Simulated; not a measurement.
# WOCl4, PBE0: a self-consistent calculation at fixed positions

Program: an electronic-structure code (development build), plane waves with its own PAW datasets. The cell matches entry 1537407 of the Crystallography Open Database, at 0.999 times its volume per atom.

## Input

Lengths are in Å, energies in eV and positions fractional. Keys for the starting density, mixing and convergence are left out.

```yaml
crystal:
  lattice:
    - [0.0, 0.0, 3.993321]
    - [4.238218, -4.238218, 1.99666]
    - [4.238218, 4.238218, -1.99666]
  atoms:
    - { symbol: W, position: [0.0, 0.0, 0.0], spin: 1.0 }
    - { symbol: O, position: [0.545, 0.0, 0.0] }
    - { symbol: Cl, position: [0.3373, 0.8085, 0.3253] }
    - { symbol: Cl, position: [0.1458, 0.6747, 0.8085] }
    - { symbol: Cl, position: [0.8205, 0.1915, 0.6747] }
    - { symbol: Cl, position: [0.012, 0.3253, 0.1915] }
kpoints:
  mp_grid: { grid: [3, 2, 2], shift: [0, 0, 0] }
magnetization:
  spin_polarized: true
scf:
  occupations: { method: methfessel_paxton, width: 0.2252 }
hamiltonian:
  pseudopotentials: { kind: paw }
  xc: pbe0
basis:
  ecutwfc: 420
```

## Result

The hybrid ran on the mesh above. Its free energy and density were then corrected to a 5×3×3 mesh, by adding the change that a PBE run showed between the two meshes.

- Free energy: -15276.1469 eV per cell, -2546.0245 eV per atom (its zero depends on the PAW datasets)
- Valence electrons: 48
- k-points at the start of the run: 8
- Spin: collinear, with every site's spin moment under 0.01 μB

Electrons near each atom are the smooth valence density's integral over a sphere (radii in Å: W 1.40, O 0.95, Cl 1.28). The spheres may overlap, only waves up to 11 Å⁻¹ are summed, and the values aren't ionic charges.

| Atom | Electrons |
|---|---|
| W 1 | 12.73 |
| O 2 | 5.74 |
| Cl 3 | 6.26 |
| Cl 4 | 6.26 |
| Cl 5 | 6.26 |
| Cl 6 | 6.26 |

Long-wave Fourier components of the smooth valence density, as its integral over the cell times exp(-iG·r), in electrons:

| h k l | d, Å | Re | Im |
|---|---|---|---|
| 0 0 1 | 5.994 | 15.8 | 0.00 |
| 0 1 0 | 5.994 | 15.8 | 0.00 |
| 0 1 -1 | 4.238 | 11.3 | 0.00 |
| 0 1 1 | 4.238 | 11.3 | 0.00 |
| 1 0 0 | 3.612 | 10.3 | -2.15 |
| 1 0 -1 | 3.612 | 10.3 | -2.15 |
| 1 1 0 | 3.612 | 10.3 | -2.15 |
| 1 1 -1 | 3.612 | 10.3 | -2.15 |
| 0 0 2 | 2.997 | 2.11 | 0.00 |
| 0 2 0 | 2.997 | 2.11 | 0.00 |
| 1 0 1 | 2.749 | 1.45 | 1.71 |
| 1 -1 0 | 2.749 | -6.78 | 6.12 |
| 1 0 -2 | 2.749 | -6.78 | 6.12 |
| 1 1 1 | 2.749 | -6.78 | 6.12 |

This state isn't known to be the ground state.
